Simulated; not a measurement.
# Br2F6Rb2B2, a composed functional: a self-consistent calculation at fixed positions

Program: an electronic-structure code (development build), plane waves with its own PAW datasets. The cell is a known structure type with other elements put in, at an estimated volume. It was generated, and needn't be a real material.

## Input

Lengths are in Å, energies in eV and positions fractional. Keys for the starting density, mixing and convergence are left out.

```yaml
crystal:
  lattice:
    - [7.339941, 0.0, 0.0]
    - [-1.000162, 4.109055, 0.0]
    - [-2.89052, -2.291706, 7.621844]
  atoms:
    - { symbol: Br, position: [0.7687, 0.4343, 0.0704] }
    - { symbol: Br, position: [0.2313, 0.5657, 0.9296] }
    - { symbol: F, position: [0.435, 0.403, 0.32] }
    - { symbol: F, position: [0.565, 0.597, 0.68] }
    - { symbol: Rb, position: [0.6864, 0.0097, 0.3447] }
    - { symbol: Rb, position: [0.3136, 0.9903, 0.6553] }
    - { symbol: B, position: [0.1626, 0.3091, 0.2099] }
    - { symbol: B, position: [0.8374, 0.6909, 0.7901] }
    - { symbol: F, position: [0.125, 0.306, 0.415] }
    - { symbol: F, position: [0.875, 0.694, 0.585] }
    - { symbol: F, position: [0.236, 0.764, 0.301] }
    - { symbol: F, position: [0.764, 0.236, 0.699] }
kpoints:
  mp_grid: { grid: [3, 5, 3], shift: [0.0, 0.5, 0.5] }
magnetization:
  spin_polarized: false
scf:
  occupations: { method: cold, width: 0.0381 }
  lower_state_search: "off"
hamiltonian:
  pseudopotentials: { kind: paw }
  xc:
    exchange: { pbe: { weight: 1.0, kappa: 0.53, mu: 0.1021 } }
    correlation: pbesol
basis:
  ecutwfc: 420
```

## Result

- Free energy: -16934.4254 eV per cell, -1411.2021 eV per atom (its zero depends on the PAW datasets)
- Energy extrapolated to zero smearing: -16934.4254 eV per cell
- Valence electrons: 80
- k-points at the start of the run: 23
- Spin: not polarised

Electrons near each atom are the smooth valence density's integral over a sphere (radii in Å: Br 1.40, F 0.96, Rb 1.40, B 1.15). The spheres may overlap, only waves up to 11 Å⁻¹ are summed, and the values aren't ionic charges.

| Atom | Electrons |
|---|---|
| Br 1 | 5.84 |
| Br 2 | 5.84 |
| F 3 | 6.59 |
| F 4 | 6.59 |
| Rb 5 | 7.47 |
| Rb 6 | 7.47 |
| B 7 | 2.01 |
| B 8 | 2.01 |
| F 9 | 6.58 |
| F 10 | 6.58 |
| F 11 | 6.59 |
| F 12 | 6.59 |

Long-wave Fourier components of the smooth valence density, as its integral over the cell times exp(-iG·r), in electrons:

| h k l | d, Å | Re | Im |
|---|---|---|---|
| 0 0 1 | 7.622 | -18.3 | 0.00 |
| 1 0 0 | 6.529 | -3.69 | 0.00 |
| 1 0 -1 | 6.389 | 11.7 | 0.00 |
| 1 0 1 | 4.194 | -9.95 | 0.00 |
| 1 0 -2 | 4.084 | -2.91 | 0.00 |
| 0 1 -1 | 3.997 | -0.76 | 0.00 |
| 1 -1 0 | 3.988 | -2.49 | 0.00 |
| 0 1 0 | 3.935 | -10.7 | 0.00 |
| 0 0 2 | 3.811 | -13.1 | 0.00 |
| 1 -1 1 | 3.602 | 2.14 | 0.00 |
| 2 0 -1 | 3.564 | 4.99 | 0.00 |
| 1 -1 -1 | 3.469 | -13.9 | 0.00 |
| 2 0 0 | 3.264 | -17.1 | 0.00 |
| 0 1 -2 | 3.244 | -8.34 | 0.00 |

This state isn't known to be the ground state.
